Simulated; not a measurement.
# CaS4SrLi2, B3LYP5: a self-consistent calculation at fixed positions

Program: an electronic-structure code (development build), plane waves with its own PAW datasets. The cell is a known structure type with other elements put in, at an estimated volume. It was generated, and needn't be a real material.

## Input

Lengths are in Å, energies in eV and positions fractional. Keys for the starting density, mixing and convergence are left out.

```yaml
crystal:
  lattice:
    - [-3.361118, 3.361118, 3.982272]
    - [3.361118, -3.361118, 3.982272]
    - [3.361118, 3.361118, -3.982272]
  atoms:
    - { symbol: Ca, position: [0.5, 0.5, 0.0] }
    - { symbol: S, position: [0.14205, 0.53335, 0.0] }
    - { symbol: S, position: [0.46665, 0.46665, 0.6087] }
    - { symbol: S, position: [0.53335, 0.14205, 0.0] }
    - { symbol: S, position: [0.85795, 0.85795, 0.3913] }
    - { symbol: Sr, position: [0.0, 0.0, 0.0] }
    - { symbol: Li, position: [0.75, 0.25, 0.5] }
    - { symbol: Li, position: [0.25, 0.75, 0.5] }
kpoints:
  mp_grid: { grid: [2, 2, 2], shift: [0, 0, 0] }
magnetization:
  spin_polarized: false
scf:
  occupations: { method: fermi_dirac }
hamiltonian:
  pseudopotentials: { kind: paw }
  xc: b3lyp5
basis:
  ecutwfc: 420
```

## Result

The hybrid ran on the mesh above. Its free energy and density were then corrected to a 4×4×4 mesh, by adding the change that a BLYP run showed between the two meshes.

- Free energy: -9410.3191 eV per cell, -1176.2899 eV per atom (its zero depends on the PAW datasets)
- Valence electrons: 50
- k-points at the start of the run: 4
- Spin: not polarised

Electrons near each atom are the smooth valence density's integral over a sphere (radii in Å: Ca 1.40, S 1.32, Sr 1.40, Li 1.40). The spheres may overlap, only waves up to 11 Å⁻¹ are summed, and the values aren't ionic charges.

| Atom | Electrons |
|---|---|
| Ca 1 | 9.40 |
| S 2 | 5.36 |
| S 3 | 5.36 |
| S 4 | 5.36 |
| S 5 | 5.36 |
| Sr 6 | 7.94 |
| Li 7 | 2.67 |
| Li 8 | 2.67 |

Long-wave Fourier components of the smooth valence density, as its integral over the cell times exp(-iG·r), in electrons:

| h k l | d, Å | Re | Im |
|---|---|---|---|
| 0 1 0 | 5.137 | -4.01 | 0.00 |
| 0 1 -1 | 5.137 | -4.01 | 0.00 |
| 1 0 0 | 5.137 | -4.01 | 0.00 |
| 1 0 -1 | 5.137 | -4.01 | 0.00 |
| 0 0 1 | 4.753 | 12.0 | 0.00 |
| 1 -1 0 | 4.753 | 12.0 | 0.00 |
| 1 1 -1 | 3.982 | 1.64 | 0.00 |
| 1 -1 1 | 3.361 | 5.27 | 0.00 |
| 1 -1 -1 | 3.361 | 5.27 | 0.00 |
| 0 2 -1 | 3.053 | 13.7 | -8.76 |
| 1 1 0 | 3.053 | 13.7 | 8.76 |
| 1 1 -2 | 3.053 | 13.7 | 8.76 |
| 2 0 -1 | 3.053 | 13.7 | -8.76 |
| 0 1 1 | 2.813 | 0.18 | -4.83 |

This state isn't known to be the ground state.
